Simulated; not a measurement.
# YGa2Ru3, r2SCAN: a self-consistent calculation at fixed positions

Program: an electronic-structure code (development build), plane waves with its own PAW datasets. The cell is a known structure type with other elements put in, then strained and with its atoms displaced. It was generated, and needn't be a real material.

## Input

Lengths are in Å, energies in eV and positions fractional. Keys for the starting density, mixing and convergence are left out.

```yaml
crystal:
  lattice:
    - [6.082651, -0.076478, 0.013746]
    - [-3.107557, 5.326499, -0.013894]
    - [0.007594, -0.004479, 3.37101]
  atoms:
    - { symbol: "Y", position: [0.998084, 0.992596, 0.011728] }
    - { symbol: Ga, position: [0.327557, 0.662279, 0.998753] }
    - { symbol: Ga, position: [0.664503, 0.332202, 0.991451] }
    - { symbol: Ru, position: [0.504148, 0.005874, 0.487606] }
    - { symbol: Ru, position: [0.490624, 0.496159, 0.494742] }
    - { symbol: Ru, position: [0.00349, 0.505394, 0.482143] }
kpoints:
  mp_grid: { grid: [4, 4, 5], shift: [0.0, 0.0, 0.5] }
magnetization:
  spin_polarized: false
scf:
  occupations: { method: fermi_dirac }
  lower_state_search: "off"
hamiltonian:
  pseudopotentials: { kind: paw }
  xc: r2scan
basis:
  ecutwfc: 500
```

## Result

- Free energy: -29113.0873 eV per cell, -4852.1812 eV per atom (its zero depends on the PAW datasets)
- Energy extrapolated to zero smearing: -29112.9904 eV per cell
- Valence electrons: 85
- k-points at the start of the run: 42
- Spin: not polarised

Electrons near each atom are the smooth valence density's integral over a sphere (radii in Å: Y 1.40, Ga 1.40, Ru 1.40). The spheres may overlap, only waves up to 11 Å⁻¹ are summed, and the values aren't ionic charges.

| Atom | Electrons |
|---|---|
| Y 1 | 8.65 |
| Ga 2 | 12.81 |
| Ga 3 | 12.77 |
| Ru 4 | 15.18 |
| Ru 5 | 15.16 |
| Ru 6 | 15.23 |

Long-wave Fourier components of the smooth valence density, as its integral over the cell times exp(-iG·r), in electrons:

| h k l | d, Å | Re | Im |
|---|---|---|---|
| 1 -1 0 | 5.330 | -16.7 | -0.21 |
| 0 1 0 | 5.287 | -16.8 | -0.18 |
| 1 0 0 | 5.215 | -16.3 | -0.92 |
| 0 0 1 | 3.371 | -6.78 | -2.24 |
| 1 -2 0 | 3.083 | 13.7 | -0.76 |
| 2 -1 0 | 3.041 | 13.7 | -0.49 |
| 1 1 0 | 3.017 | 13.6 | 3.06 |
| 1 -1 1 | 2.856 | 5.46 | 0.49 |
| 0 1 -1 | 2.846 | 4.61 | 0.34 |
| 1 -1 -1 | 2.842 | 4.74 | -1.15 |
| 0 1 1 | 2.839 | 5.34 | 0.32 |
| 1 0 1 | 2.834 | 4.95 | -0.32 |
| 1 0 -1 | 2.828 | 5.66 | 0.99 |
| 2 -2 0 | 2.665 | 21.6 | 0.56 |

This state isn't known to be the ground state.
